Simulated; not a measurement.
# Rh4Tl2Cd2, a composed functional: a self-consistent calculation at fixed positions

Program: an electronic-structure code (development build), plane waves with its own PAW datasets. The cell is a known structure type with other elements put in, then strained and with its atoms displaced. It was generated, and needn't be a real material.

## Input

Lengths are in Å, energies in eV and positions fractional. Keys for the starting density, mixing and convergence are left out.

```yaml
crystal:
  lattice:
    - [0.013758, 5.453531, -0.029664]
    - [5.364879, 0.013758, 0.072281]
    - [2.617439, 2.763143, -5.181307]
  atoms:
    - { symbol: Rh, position: [0.376338, 0.369877, 0.762616] }
    - { symbol: Rh, position: [0.657322, 0.121455, 0.240503] }
    - { symbol: Rh, position: [0.868212, 0.894979, 0.764526] }
    - { symbol: Rh, position: [0.106932, 0.610003, 0.273844] }
    - { symbol: Tl, position: [0.510365, 0.492423, 0.001623] }
    - { symbol: Tl, position: [0.247109, 0.769035, 0.492874] }
    - { symbol: Cd, position: [0.02343, 0.002078, 0.979492] }
    - { symbol: Cd, position: [0.75797, 0.251287, 0.507908] }
kpoints:
  mp_grid: { grid: [2, 2, 2], shift: [0, 0, 0] }
magnetization:
  spin_polarized: false
scf:
  occupations: { method: fermi_dirac, width: 0.0843 }
hamiltonian:
  pseudopotentials: { kind: paw }
  xc:
    exchange: pbe
    correlation: pbe
    exx: { coeff: 0.37, omega: 0.206 }
basis:
  ecutwfc: 420
```

## Result

The hybrid ran on the mesh above. Its free energy and density were then corrected to a 4×4×4 mesh, by adding the change that a PBE run showed between the two meshes.

- Free energy: -65026.5071 eV per cell, -8128.3134 eV per atom (its zero depends on the PAW datasets)
- Valence electrons: 134
- k-points at the start of the run: 8
- Spin: not polarised

Electrons near each atom are the smooth valence density's integral over a sphere (radii in Å: Rh 1.40, Tl 1.40, Cd 1.40). The spheres may overlap, only waves up to 11 Å⁻¹ are summed, and the values aren't ionic charges.

| Atom | Electrons |
|---|---|
| Rh 1 | 16.95 |
| Rh 2 | 16.85 |
| Rh 3 | 17.10 |
| Rh 4 | 16.94 |
| Tl 5 | 11.99 |
| Tl 6 | 11.93 |
| Cd 7 | 19.78 |
| Cd 8 | 19.70 |

Long-wave Fourier components of the smooth valence density, as its integral over the cell times exp(-iG·r), in electrons:

| h k l | d, Å | Re | Im |
|---|---|---|---|
| 0 0 1 | 5.201 | 1.06 | 2.59 |
| 1 0 1 | 4.852 | 5.23 | -7.98 |
| 0 1 0 | 4.821 | 8.83 | -10.1 |
| 1 0 0 | 4.808 | 10.6 | 8.63 |
| 0 1 1 | 4.715 | 10.3 | 8.60 |
| 1 1 1 | 3.834 | 0.18 | 3.56 |
| 1 -1 0 | 3.814 | 0.05 | 0.66 |
| 1 -1 1 | 3.116 | 45.4 | 43.3 |
| 1 1 0 | 3.103 | 41.8 | 40.2 |
| 1 1 2 | 3.069 | 35.0 | -44.7 |
| 1 -1 -1 | 3.036 | 42.5 | -46.2 |
| 0 1 -1 | 2.949 | 6.00 | 1.29 |
| 1 0 2 | 2.941 | 10.2 | 8.86 |
| 1 0 -1 | 2.911 | 2.73 | -5.37 |

This state isn't known to be the ground state.
